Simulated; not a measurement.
# Li15Br5O5, PBE: a self-consistent calculation at fixed positions

Program: an electronic-structure code (development build), plane waves with its own PAW datasets. The cell is a slab in vacuum. It was generated, and needn't be a real material.

## Input

Lengths are in Å, energies in eV and positions fractional. Keys for the starting density, mixing and convergence are left out.

```yaml
crystal:
  lattice:
    - [4.087449, 0.0, 0.0]
    - [0.069873, -4.004149, 0.0]
    - [0.0, 0.0, 35.49971623]
  atoms:
    - { symbol: Li, position: [0.002863, 0.575609, 0.30000128] }
    - { symbol: Li, position: [0.067205, 0.579431, 0.41704889] }
    - { symbol: Li, position: [0.062016, 0.709583, 0.52988282] }
    - { symbol: Li, position: [0.017774, 0.730328, 0.64315702] }
    - { symbol: Li, position: [0.066211, 0.79311, 0.76056147] }
    - { symbol: Li, position: [0.458657, 0.068456, 0.30383505] }
    - { symbol: Li, position: [0.550746, 0.084277, 0.41419242] }
    - { symbol: Li, position: [0.517232, 0.200702, 0.52753498] }
    - { symbol: Li, position: [0.521595, 0.203095, 0.64600461] }
    - { symbol: Li, position: [0.575124, 0.2955, 0.75230453] }
    - { symbol: Li, position: [0.987613, 0.060699, 0.23943853] }
    - { symbol: Li, position: [0.995244, 0.076383, 0.36058089] }
    - { symbol: Li, position: [0.024405, 0.105793, 0.4734299] }
    - { symbol: Li, position: [0.009791, 0.188985, 0.58841017] }
    - { symbol: Li, position: [0.053589, 0.240376, 0.70192049] }
    - { symbol: Br, position: [0.503846, 0.526915, 0.24804077] }
    - { symbol: Br, position: [0.520035, 0.555747, 0.35594468] }
    - { symbol: Br, position: [0.500242, 0.687682, 0.4730926] }
    - { symbol: Br, position: [0.549542, 0.675729, 0.59192439] }
    - { symbol: Br, position: [0.526431, 0.746363, 0.70635875] }
    - { symbol: O, position: [0.000483, 0.071864, 0.29987257] }
    - { symbol: O, position: [0.048624, 0.134119, 0.41813981] }
    - { symbol: O, position: [0.043225, 0.1653, 0.52769564] }
    - { symbol: O, position: [0.054523, 0.253028, 0.64445033] }
    - { symbol: O, position: [0.038787, 0.319255, 0.75881013] }
kpoints:
  mp_grid: { grid: [5, 5, 1], shift: [0.0, 0.5, 0.0] }
magnetization:
  spin_polarized: false
scf:
  occupations: { method: fermi_dirac }
  lower_state_search: "off"
hamiltonian:
  pseudopotentials: { kind: paw }
  xc: pbe
efield:
  axis: 3
  dipole_correction: true
  amplitude: 0.066
basis:
  ecutwfc: 420
```

## Result

- Free energy: -19851.1441 eV per cell, -794.0458 eV per atom (its zero depends on the PAW datasets)
- Energy extrapolated to zero smearing: -19851.1438 eV per cell
- Valence electrons: 110
- k-points at the start of the run: 13
- Spin: not polarised

Electrons near each atom are the smooth valence density's integral over a sphere (radii in Å: Li 1.40, Br 1.40, O 0.95). The spheres may overlap, only waves up to 11 Å⁻¹ are summed, and the values aren't ionic charges.

| Atom | Electrons |
|---|---|
| Li 1 | 3.11 |
| Li 2 | 3.31 |
| Li 3 | 3.23 |
| Li 4 | 3.12 |
| Li 5 | 3.04 |
| Li 6 | 3.16 |
| Li 7 | 2.96 |
| Li 8 | 3.00 |
| Li 9 | 3.05 |
| Li 10 | 3.11 |
| Li 11 | 2.52 |
| Li 12 | 2.87 |
| Li 13 | 3.27 |
| Li 14 | 2.92 |
| Li 15 | 3.01 |
| Br 16 | 6.12 |
| Br 17 | 6.15 |
| Br 18 | 6.18 |
| Br 19 | 6.15 |
| Br 20 | 6.16 |
| O 21 | 5.63 |
| O 22 | 5.66 |
| O 23 | 5.65 |
| O 24 | 5.65 |
| O 25 | 5.60 |

Long-wave Fourier components of the smooth valence density, as its integral over the cell times exp(-iG·r), in electrons:

| h k l | d, Å | Re | Im |
|---|---|---|---|
| 0 0 1 | 35.500 | -59.6 | 1.71 |
| 0 0 2 | 17.750 | -14.0 | 0.97 |
| 0 0 3 | 11.833 | 16.3 | -2.02 |
| 0 0 4 | 8.875 | 13.3 | -1.16 |
| 0 0 5 | 7.100 | -6.94 | 0.23 |
| 0 0 6 | 5.917 | -10.3 | 5.41 |
| 0 0 7 | 5.071 | 0.11 | -2.77 |
| 0 0 8 | 4.438 | 9.98 | -10.2 |
| 1 0 0 | 4.087 | 15.1 | -5.72 |
| 1 0 1 | 4.060 | -6.58 | 7.52 |
| 1 0 -1 | 4.060 | -9.60 | 0.01 |
| 0 1 0 | 4.004 | 3.60 | -14.2 |
| 1 0 2 | 3.983 | -1.08 | 0.48 |
| 1 0 -2 | 3.983 | -1.77 | -2.57 |

This state isn't known to be the ground state.
